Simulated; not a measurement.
# C6N2H8, r2SCAN: a self-consistent calculation at fixed positions

Program: an electronic-structure code (development build), plane waves with its own PAW datasets. The system is an isolated atom, molecule or cluster in a periodic box.

## Input

Lengths are in Å, energies in eV and positions fractional. Keys for the starting density, mixing and convergence are left out.

```yaml
crystal:
  lattice:
    - [13.969797, 0.0, 0.0]
    - [0.0, 13.579621, 0.0]
    - [0.0, 0.0, 13.661676]
  atoms:
    - { symbol: C, position: [0.5280081, 0.467485898, 0.496585897] }
    - { symbol: C, position: [0.543666737, 0.546577899, 0.433313327] }
    - { symbol: C, position: [0.475360803, 0.618688931, 0.424847744] }
    - { symbol: "N", position: [0.390939865, 0.615422869, 0.476640136] }
    - { symbol: C, position: [0.375976095, 0.540221755, 0.536979953] }
    - { symbol: C, position: [0.446077741, 0.46501361, 0.549851955] }
    - { symbol: C, position: [0.42065545, 0.378422771, 0.622435881] }
    - { symbol: "N", position: [0.632666432, 0.553617904, 0.376460576] }
    - { symbol: H, position: [0.57814166, 0.409829095, 0.503833423] }
    - { symbol: H, position: [0.486465375, 0.67896325, 0.374964532] }
    - { symbol: H, position: [0.312070209, 0.535108065, 0.578134745] }
    - { symbol: H, position: [0.378528475, 0.404895267, 0.680891454] }
    - { symbol: H, position: [0.490214302, 0.349747556, 0.648396389] }
    - { symbol: H, position: [0.386871974, 0.32103675, 0.583587466] }
    - { symbol: H, position: [0.627086675, 0.50192046, 0.319108546] }
    - { symbol: H, position: [0.687929791, 0.529486615, 0.419454203] }
kpoints:
  mp_grid: { grid: [1, 1, 1], shift: [0.0, 0.0, 0.0] }
magnetization:
  spin_polarized: false
scf:
  occupations: { method: fermi_dirac }
  lower_state_search: "off"
hamiltonian:
  pseudopotentials: { kind: paw }
  xc: r2scan
basis:
  ecutwfc: 500
```

## Result

- Free energy: -2407.1733 eV per cell, -150.4483 eV per atom (its zero depends on the PAW datasets)
- Energy extrapolated to zero smearing: -2407.1733 eV per cell
- Valence electrons: 42
- k-points at the start of the run: 1
- Spin: not polarised

Electrons near each atom are the smooth valence density's integral over a sphere (radii in Å: C 1.06, N 1.02, H 0.66). The spheres may overlap, only waves up to 11 Å⁻¹ are summed, and the values aren't ionic charges.

| Atom | Electrons |
|---|---|
| C 1 | 4.82 |
| C 2 | 4.83 |
| C 3 | 4.81 |
| N 4 | 5.43 |
| C 5 | 4.85 |
| C 6 | 4.68 |
| C 7 | 4.63 |
| N 8 | 5.42 |
| H 9 | 0.92 |
| H 10 | 0.89 |
| H 11 | 0.92 |
| H 12 | 0.92 |
| H 13 | 0.86 |
| H 14 | 0.92 |
| H 15 | 0.90 |
| H 16 | 0.96 |

Long-wave Fourier components of the smooth valence density, as its integral over the cell times exp(-iG·r), in electrons:

| h k l | d, Å | Re | Im |
|---|---|---|---|
| 1 0 0 | 13.970 | -34.1 | -4.64 |
| 0 0 1 | 13.662 | -35.2 | -2.25 |
| 0 1 0 | 13.580 | -34.9 | 4.07 |
| 1 0 1 | 9.767 | 35.5 | 6.31 |
| 1 0 -1 | 9.767 | 22.0 | 3.26 |
| 1 1 0 | 9.737 | 27.7 | -0.10 |
| 1 -1 0 | 9.737 | 28.6 | 5.55 |
| 0 1 1 | 9.631 | 36.7 | -1.80 |
| 0 1 -1 | 9.631 | 22.2 | -6.69 |
| 1 1 1 | 7.929 | -36.6 | -2.54 |
| 1 1 -1 | 7.929 | -12.4 | 2.35 |
| 1 -1 1 | 7.929 | -23.2 | -7.07 |
| 1 -1 -1 | 7.929 | -23.6 | -5.32 |
| 2 0 0 | 6.985 | 16.3 | 7.31 |

This state isn't known to be the ground state.
